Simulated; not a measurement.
# Sn2S2Ru3, r2SCAN: a self-consistent calculation at fixed positions

Program: an electronic-structure code (development build), plane waves with its own PAW datasets. The cell is a known structure type with other elements put in, at an estimated volume. It was generated, and needn't be a real material.

## Input

Lengths are in Å, energies in eV and positions fractional. Keys for the starting density, mixing and convergence are left out.

```yaml
crystal:
  lattice:
    - [5.56843228, 0.0, 0.0]
    - [2.72678995, 4.85510813, 0.0]
    - [2.72678995, 1.59595764, 4.58530132]
  atoms:
    - { symbol: Sn, position: [0.5, 0.5, 0.5] }
    - { symbol: S, position: [0.215, 0.215, 0.215] }
    - { symbol: S, position: [0.785, 0.785, 0.785] }
    - { symbol: Sn, position: [0.0, 0.0, 0.0] }
    - { symbol: Ru, position: [0.0, 0.5, 0.5] }
    - { symbol: Ru, position: [0.5, 0.0, 0.5] }
    - { symbol: Ru, position: [0.5, 0.5, 0.0] }
kpoints:
  mp_grid: { grid: [4, 4, 4], shift: [0.5, 0.5, 0.5] }
magnetization:
  spin_polarized: false
scf:
  occupations: { method: fermi_dirac, width: 0.0337 }
  lower_state_search: "off"
hamiltonian:
  pseudopotentials: { kind: paw }
  xc: r2scan
basis:
  ecutwfc: 500
```

## Result

- Free energy: -31562.9587 eV per cell, -4508.9941 eV per atom (its zero depends on the PAW datasets)
- Energy extrapolated to zero smearing: -31562.9448 eV per cell
- Valence electrons: 88
- k-points at the start of the run: 10
- Spin: not polarised

Electrons near each atom are the smooth valence density's integral over a sphere (radii in Å: Sn 1.40, S 1.32, Ru 1.40). The spheres may overlap, only waves up to 11 Å⁻¹ are summed, and the values aren't ionic charges.

| Atom | Electrons |
|---|---|
| Sn 1 | 12.24 |
| S 2 | 5.68 |
| S 3 | 5.68 |
| Sn 4 | 12.24 |
| Ru 5 | 15.45 |
| Ru 6 | 15.45 |
| Ru 7 | 15.45 |

Long-wave Fourier components of the smooth valence density, as its integral over the cell times exp(-iG·r), in electrons:

| h k l | d, Å | Re | Im |
|---|---|---|---|
| 0 0 1 | 4.585 | -10.9 | 0.00 |
| 1 0 0 | 4.585 | -10.9 | 0.00 |
| 0 1 0 | 4.585 | -10.9 | 0.00 |
| 1 1 1 | 4.523 | 32.9 | 0.00 |
| 1 0 1 | 3.957 | 1.31 | 0.00 |
| 1 1 0 | 3.957 | 1.31 | 0.00 |
| 0 1 1 | 3.957 | 1.31 | 0.00 |
| 1 0 -1 | 2.813 | 10.7 | 0.00 |
| 0 1 -1 | 2.813 | 10.7 | 0.00 |
| 1 -1 0 | 2.813 | 10.7 | 0.00 |
| 1 1 2 | 2.784 | 9.02 | 0.00 |
| 2 1 1 | 2.784 | 9.02 | 0.00 |
| 1 2 1 | 2.784 | 9.02 | 0.00 |
| 1 1 -1 | 2.398 | 23.3 | 0.00 |

This state isn't known to be the ground state.
